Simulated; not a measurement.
# HoBr6LiRb2, PBE: a self-consistent calculation at fixed positions

Program: an electronic-structure code (development build), plane waves with its own PAW datasets. The cell is a known structure type with other elements put in, at an estimated volume. It was generated, and needn't be a real material.

## Input

Lengths are in Å, energies in eV and positions fractional. Keys for the starting density, mixing and convergence are left out.

```yaml
crystal:
  lattice:
    - [0.0, 7.8085257, 0.0]
    - [7.8085257, 0.0, 0.0]
    - [3.90426234, 3.90426234, -5.59447067]
  atoms:
    - { symbol: Ho, position: [0.0, 0.0, 0.0] }
    - { symbol: Br, position: [0.2501, 0.2501, 0.4998] }
    - { symbol: Br, position: [0.7499, 0.7499, 0.5002] }
    - { symbol: Li, position: [0.5, 0.5, 0.0] }
    - { symbol: Br, position: [0.2507, 0.2507, 0.0] }
    - { symbol: Br, position: [0.2507, 0.7493, 0.0] }
    - { symbol: Br, position: [0.7493, 0.7493, 0.0] }
    - { symbol: Br, position: [0.7493, 0.2507, 0.0] }
    - { symbol: Rb, position: [0.75, 0.25, 0.5] }
    - { symbol: Rb, position: [0.25, 0.75, 0.5] }
kpoints:
  mp_grid: { grid: [3, 3, 3], shift: [0.0, 0.0, 0.0] }
magnetization:
  spin_polarized: true
scf:
  occupations: { method: fermi_dirac }
hamiltonian:
  pseudopotentials: { kind: paw }
  xc: pbe
basis:
  ecutwfc: 420
```

## Result

- Free energy: -34775.3913 eV per cell, -3477.5391 eV per atom (its zero depends on the PAW datasets)
- Energy extrapolated to zero smearing: -34775.3793 eV per cell
- Valence electrons: 84
- k-points at the start of the run: 6
- Spin: collinear
- Total spin moment of the cell: about 4.0 μB

Electrons near each atom are the smooth valence density's integral over a sphere (radii in Å: Ho 1.40, Br 1.40, Li 1.40, Rb 1.40). The spheres may overlap, only waves up to 11 Å⁻¹ are summed, and the values aren't ionic charges. The spin moments are the program's own, from other spheres that don't overlap.

| Atom | Electrons | Spin moment, μB |
|---|---|---|
| Ho 1 | 18.78 | 3.80 |
| Br 2 | 6.11 | 0.02 |
| Br 3 | 6.11 | 0.02 |
| Li 4 | 2.46 | 0.00 |
| Br 5 | 6.11 | 0.02 |
| Br 6 | 6.11 | 0.02 |
| Br 7 | 6.11 | 0.02 |
| Br 8 | 6.11 | 0.02 |
| Rb 9 | 7.42 | 0.00 |
| Rb 10 | 7.42 | 0.00 |

Long-wave Fourier components of the smooth valence density, as its integral over the cell times exp(-iG·r), in electrons:

| h k l | d, Å | Re | Im |
|---|---|---|---|
| 0 1 0 | 6.403 | 15.9 | 0.00 |
| 1 0 0 | 6.403 | 15.9 | 0.00 |
| 0 1 1 | 6.403 | 15.9 | 0.00 |
| 1 0 1 | 6.403 | 15.9 | 0.00 |
| 0 0 1 | 5.595 | 17.5 | 0.00 |
| 1 1 1 | 5.521 | 17.5 | 0.00 |
| 1 -1 0 | 5.521 | 17.5 | 0.00 |
| 1 1 0 | 3.930 | 20.0 | 0.00 |
| 1 -1 1 | 3.930 | 20.0 | 0.00 |
| 1 -1 -1 | 3.930 | 20.0 | 0.00 |
| 1 1 2 | 3.930 | 20.0 | 0.00 |
| 0 2 1 | 3.904 | 20.0 | 0.00 |
| 2 0 1 | 3.904 | 20.0 | 0.00 |
| 0 1 2 | 3.365 | 12.5 | 0.00 |

This state isn't known to be the ground state. An open f shell has many self-consistent states, and a run often ends in a higher one.
